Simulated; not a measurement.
# SmSi2Rh2, PBE: a self-consistent calculation at fixed positions

Program: an electronic-structure code (development build), plane waves with its own PAW datasets. The cell is a known structure type with other elements put in, then strained and with its atoms displaced. It was generated, and needn't be a real material.

## Input

Lengths are in Å, energies in eV and positions fractional. Keys for the starting density, mixing and convergence are left out.

```yaml
crystal:
  lattice:
    - [-0.009001, 4.068931, 0.009772]
    - [4.074459, -0.009001, -0.006089]
    - [2.040293, 2.017825, -5.062884]
  atoms:
    - { symbol: Sm, position: [0.106709, 0.020578, 0.935023], spin: 5.0 }
    - { symbol: Si, position: [0.373312, 0.380698, 0.287049] }
    - { symbol: Si, position: [0.683589, 0.611534, 0.762898] }
    - { symbol: Rh, position: [0.793162, 0.242922, 0.470271], spin: 1.0 }
    - { symbol: Rh, position: [0.187773, 0.759741, 0.498585], spin: 1.0 }
kpoints:
  mp_grid: { grid: [5, 5, 4], shift: [0.0, 0.0, 0.5] }
magnetization:
  spin_polarized: true
scf:
  occupations: { method: fermi_dirac }
hamiltonian:
  pseudopotentials: { kind: paw }
  xc: pbe
basis:
  ecutwfc: 420
```

## Result

- Free energy: -22324.6888 eV per cell, -4464.9378 eV per atom (its zero depends on the PAW datasets)
- Energy extrapolated to zero smearing: -22324.5493 eV per cell
- Valence electrons: 58
- k-points at the start of the run: 50
- Spin: collinear
- Total spin moment of the cell: about 5.8 μB

Electrons near each atom are the smooth valence density's integral over a sphere (radii in Å: Sm 1.40, Si 1.40, Rh 1.40). The spheres may overlap, only waves up to 11 Å⁻¹ are summed, and the values aren't ionic charges. The spin moments are the program's own, from other spheres that don't overlap.

| Atom | Electrons | Spin moment, μB |
|---|---|---|
| Sm 1 | 13.82 | 5.49 |
| Si 2 | 4.17 | 0.00 |
| Si 3 | 4.17 | 0.01 |
| Rh 4 | 16.71 | 0.01 |
| Rh 5 | 16.88 | 0.01 |

Long-wave Fourier components of the smooth valence density, as the integral over the cell of the density times exp(-iG·r), in electrons:

| h k l | d, Å | Re | Im |
|---|---|---|---|
| 0 0 1 | 5.065 | -17.3 | 2.25 |
| 0 1 1 | 3.784 | 4.44 | 2.88 |
| 1 0 0 | 3.782 | 14.5 | -5.75 |
| 0 1 0 | 3.776 | 9.09 | -1.42 |
| 1 0 1 | 3.769 | 1.55 | -2.79 |
| 1 -1 0 | 2.885 | -10.2 | -6.03 |
| 1 1 1 | 2.873 | -10.6 | -6.83 |
| 1 0 -1 | 2.604 | -3.00 | -6.39 |
| 0 1 2 | 2.604 | 11.1 | 5.23 |
| 0 1 -1 | 2.596 | 8.06 | -3.74 |
| 1 0 2 | 2.592 | 10.9 | 1.34 |
| 0 0 2 | 2.532 | 21.3 | 9.10 |
| 1 -1 -1 | 2.513 | 19.8 | -6.23 |
| 1 -1 1 | 2.501 | 24.2 | 1.84 |

This state isn't known to be the ground state. An open f shell has many self-consistent states, and a run often ends in a higher one.
